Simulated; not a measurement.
# F4Cu4O4H4, a composed functional: a self-consistent calculation at fixed positions

Program: an electronic-structure code (development build), plane waves with its own PAW datasets. The cell is strained, with displaced atoms. It was generated, and needn't be a real material.

## Input

Lengths are in Å, energies in eV and positions fractional. Keys for the starting density, mixing and convergence are left out.

```yaml
crystal:
  lattice:
    - [5.144358, -0.115874, -0.151568]
    - [-0.139373, 6.217344, 0.014055]
    - [-2.049711, 0.053462, 4.562136]
  atoms:
    - { symbol: F, position: [0.377304, 0.38107, 0.73621] }
    - { symbol: F, position: [0.131236, 0.877399, 0.266697] }
    - { symbol: F, position: [0.636675, 0.613978, 0.267747] }
    - { symbol: F, position: [0.864119, 0.113624, 0.73561] }
    - { symbol: Cu, position: [0.277011, 0.119919, 0.003036] }
    - { symbol: Cu, position: [0.254363, 0.626403, 0.015455] }
    - { symbol: Cu, position: [0.744144, 0.882126, 0.000799] }
    - { symbol: Cu, position: [0.747185, 0.38859, 0.987776] }
    - { symbol: O, position: [0.14827, 0.360331, 0.172873] }
    - { symbol: O, position: [0.354668, 0.869393, 0.82982] }
    - { symbol: O, position: [0.827669, 0.643918, 0.815578] }
    - { symbol: O, position: [0.66298, 0.140401, 0.179345] }
    - { symbol: H, position: [0.207686, 0.364811, 0.388863] }
    - { symbol: H, position: [0.278085, 0.874014, 0.61288] }
    - { symbol: H, position: [0.793948, 0.62384, 0.627524] }
    - { symbol: H, position: [0.726219, 0.110359, 0.385883] }
kpoints:
  mp_grid: { grid: [4, 3, 4], shift: [0.0, 0.0, 0.5] }
magnetization:
  spin_polarized: false
scf:
  occupations: { method: fermi_dirac }
  lower_state_search: "off"
hamiltonian:
  pseudopotentials: { kind: paw }
  xc: { exchange: rpbe, correlation: none }
basis:
  ecutwfc: 420
```

## Result

- Free energy: -31878.2311 eV per cell, -1992.3894 eV per atom (its zero depends on the PAW datasets)
- Energy extrapolated to zero smearing: -31878.0923 eV per cell
- Valence electrons: 132
- k-points at the start of the run: 24
- Spin: not polarised

Electrons near each atom are the smooth valence density's integral over a sphere (radii in Å: F 0.96, Cu 1.40, O 0.95, H 0.66). The spheres may overlap, only waves up to 11 Å⁻¹ are summed, and the values aren't ionic charges.

| Atom | Electrons |
|---|---|
| F 1 | 6.79 |
| F 2 | 6.76 |
| F 3 | 6.77 |
| F 4 | 6.74 |
| Cu 5 | 19.31 |
| Cu 6 | 19.24 |
| Cu 7 | 19.50 |
| Cu 8 | 19.64 |
| O 9 | 5.90 |
| O 10 | 5.95 |
| O 11 | 6.00 |
| O 12 | 5.97 |
| H 13 | 1.03 |
| H 14 | 1.05 |
| H 15 | 1.30 |
| H 16 | 1.11 |

Long-wave Fourier components of the smooth valence density, as its integral over the cell times exp(-iG·r), in electrons:

| h k l | d, Å | Re | Im |
|---|---|---|---|
| 0 1 0 | 6.213 | 0.35 | 1.06 |
| 1 0 0 | 4.628 | -4.58 | 1.52 |
| 0 0 1 | 4.500 | 70.8 | -0.63 |
| 1 0 -1 | 4.296 | -0.82 | 1.31 |
| 1 -1 0 | 3.783 | 2.81 | -2.15 |
| 0 1 1 | 3.649 | 3.29 | 0.91 |
| 1 1 0 | 3.643 | 2.67 | 0.25 |
| 0 1 -1 | 3.640 | -2.59 | 0.40 |
| 1 -1 -1 | 3.600 | -5.47 | -2.54 |
| 1 1 -1 | 3.471 | -5.11 | 0.69 |
| 0 2 0 | 3.106 | 3.53 | -0.10 |
| 1 0 1 | 2.692 | -6.71 | -1.05 |
| 1 -2 0 | 2.627 | 23.2 | 1.21 |
| 1 -2 -1 | 2.565 | 70.5 | 0.81 |

This state isn't known to be the ground state.
